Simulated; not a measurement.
# CoMn, PBE: a self-consistent calculation at fixed positions

Program: an electronic-structure code (development build), plane waves with its own PAW datasets. The cell is a known structure type with other elements put in, at an estimated volume, with no exact symmetry. It was generated, and needn't be a real material.

## Input

Lengths are in Å, energies in eV and positions fractional. Keys for the starting density, mixing and convergence are left out.

```yaml
crystal:
  lattice:
    - [2.99381811, 0.07889031, -0.10968269]
    - [-0.05070518, 2.89223666, -0.00389481]
    - [0.00642292, 0.03289929, 2.89064347]
  atoms:
    - { symbol: Co, position: [0.972487253, 0.976058821, 0.985807584], spin: 1.89, spin_axis: [0.67707, 0.62973, -0.38082] }
    - { symbol: Mn, position: [0.515157442, 0.501343603, 0.517165059], spin: 2.84, spin_axis: [0.67868, -0.33191, -0.65515] }
kpoints:
  mp_grid: { grid: [6, 6, 6], shift: [0.0, 0.5, 0.0] }
magnetization:
  noncollinear: true
  spin_orbit: false
scf:
  occupations: { method: methfessel_paxton, width: 0.1066 }
hamiltonian:
  pseudopotentials: { kind: paw }
  xc: pbe
basis:
  ecutwfc: 420
```

## Result

The moments were held by a constraint that the input above leaves out: spin_locking {"lock_directions": true}.

- Free energy: -9024.7382 eV per cell, -4512.3691 eV per atom (its zero depends on the PAW datasets)
- Energy extrapolated to zero smearing: -9024.7381 eV per cell
- Valence electrons: 32
- k-points at the start of the run: 108
- Spin: spinor wavefunctions
- Total spin moment of the cell: about (2.9, -0.3, -2.5) μB

Electrons near each atom are the smooth valence density's integral over a sphere (radii in Å: Co 1.39, Mn 1.40). The spheres may overlap, only waves up to 11 Å⁻¹ are summed, and the values aren't ionic charges. The spin moments are the program's own, under a smooth weight round each atom that overlaps its neighbours', so an atom can show some of a neighbour's spin and they needn't add up to the total.

| Atom | Electrons | Spin moment (x, y, z), μB |
|---|---|---|
| Co 1 | 16.79 | 0.88, 0.73, -0.52 |
| Mn 2 | 14.61 | 1.96, -0.96, -1.90 |

Long-wave Fourier components of the smooth valence density, as its integral over the cell times exp(-iG·r), in electrons:

| h k l | d, Å | Re | Im |
|---|---|---|---|
| 1 0 0 | 2.995 | 2.07 | 3.17 |
| 0 1 0 | 2.892 | 2.07 | 1.95 |
| 0 0 1 | 2.889 | 2.22 | 2.21 |
| 1 0 -1 | 2.116 | 17.8 | 0.93 |
| 1 1 0 | 2.090 | 17.1 | 2.34 |
| 1 -1 0 | 2.071 | 17.5 | -0.45 |
| 0 1 1 | 2.055 | 17.1 | 1.43 |
| 1 0 1 | 2.045 | 16.8 | 0.98 |
| 0 1 -1 | 2.034 | 17.2 | 1.34 |
| 1 -1 -1 | 1.708 | 1.92 | -0.68 |
| 1 1 -1 | 1.707 | 1.71 | 1.87 |
| 1 1 1 | 1.680 | 1.39 | 4.50 |
| 1 -1 1 | 1.659 | 1.98 | 2.04 |
| 2 0 0 | 1.498 | 11.7 | 1.40 |
